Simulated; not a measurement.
# Ag2Cr2Se4, r2SCAN: a self-consistent calculation at fixed positions

Program: an electronic-structure code (development build), plane waves with its own PAW datasets. The cell is a slab in vacuum. It was generated, and needn't be a real material.

## Input

Lengths are in Å, energies in eV and positions fractional. Keys for the starting density, mixing and convergence are left out.

```yaml
crystal:
  lattice:
    - [7.227098, 0.0, 0.0]
    - [0.014576, -3.632116, 0.0]
    - [0.0, 0.0, 21.56535355]
  atoms:
    - { symbol: Ag, position: [0.514961, 0.394373, 0.42443526], spin: 0.0 }
    - { symbol: Ag, position: [0.636611, 0.898506, 0.56222103], spin: 0.0 }
    - { symbol: Cr, position: [0.092983, 0.394187, 0.46716341], spin: 3.0 }
    - { symbol: Cr, position: [0.224172, 0.894703, 0.60584926], spin: 3.0 }
    - { symbol: Se, position: [0.833578, 0.394826, 0.39415074], spin: 0.0 }
    - { symbol: Se, position: [0.965973, 0.909691, 0.53433329], spin: 0.0 }
    - { symbol: Se, position: [0.226471, 0.887248, 0.40137594], spin: 0.0 }
    - { symbol: Se, position: [0.359405, 0.391013, 0.54169021], spin: 0.0 }
kpoints:
  mp_grid: { grid: [3, 5, 1], shift: [0.5, 0.5, 0.0] }
magnetization:
  spin_polarized: true
scf:
  occupations: { method: fermi_dirac }
hamiltonian:
  pseudopotentials: { kind: paw }
  xc: r2scan
efield:
  axis: 3
  dipole_correction: true
  amplitude: 0.195
basis:
  ecutwfc: 500
```

## Result

- Free energy: -43886.3062 eV per cell, -5485.7883 eV per atom (its zero depends on the PAW datasets)
- Energy extrapolated to zero smearing: -43886.2469 eV per cell
- Valence electrons: 130
- k-points at the start of the run: 8
- Spin: collinear
- Total spin moment of the cell: about 6.2 μB

Electrons near each atom are the smooth valence density's integral over a sphere (radii in Å: Ag 1.40, Cr 1.40, Se 1.40). The spheres may overlap, only waves up to 11 Å⁻¹ are summed, and the values aren't ionic charges. The spin moments are the program's own, from other spheres that don't overlap.

| Atom | Electrons | Spin moment, μB |
|---|---|---|
| Ag 1 | 18.04 | -0.07 |
| Ag 2 | 18.01 | -0.01 |
| Cr 3 | 13.42 | 2.73 |
| Cr 4 | 13.10 | 3.51 |
| Se 5 | 14.95 | -0.31 |
| Se 6 | 15.26 | -0.12 |
| Se 7 | 15.03 | -0.17 |
| Se 8 | 15.22 | -0.14 |

Long-wave Fourier components of the smooth valence density, as the integral over the cell of the density times exp(-iG·r), in electrons:

| h k l | d, Å | Re | Im |
|---|---|---|---|
| 0 0 1 | 21.565 | -115 | -7.35 |
| 0 0 2 | 10.783 | 75.3 | 9.84 |
| 1 0 0 | 7.227 | -1.33 | -14.9 |
| 0 0 3 | 7.189 | -26.6 | -5.15 |
| 1 0 1 | 6.853 | 4.91 | 10.3 |
| 1 0 -1 | 6.853 | -2.45 | 15.3 |
| 1 0 2 | 6.003 | -4.74 | -3.70 |
| 1 0 -2 | 6.003 | 3.82 | -11.6 |
| 0 0 4 | 5.391 | -15.0 | -5.45 |
| 1 0 3 | 5.097 | -1.24 | -2.25 |
| 1 0 -3 | 5.097 | -2.61 | 5.83 |
| 1 0 4 | 4.321 | 12.1 | 5.41 |
| 1 0 -4 | 4.321 | 0.82 | -1.03 |
| 0 0 5 | 4.313 | 38.5 | 17.9 |

This state isn't known to be the ground state.
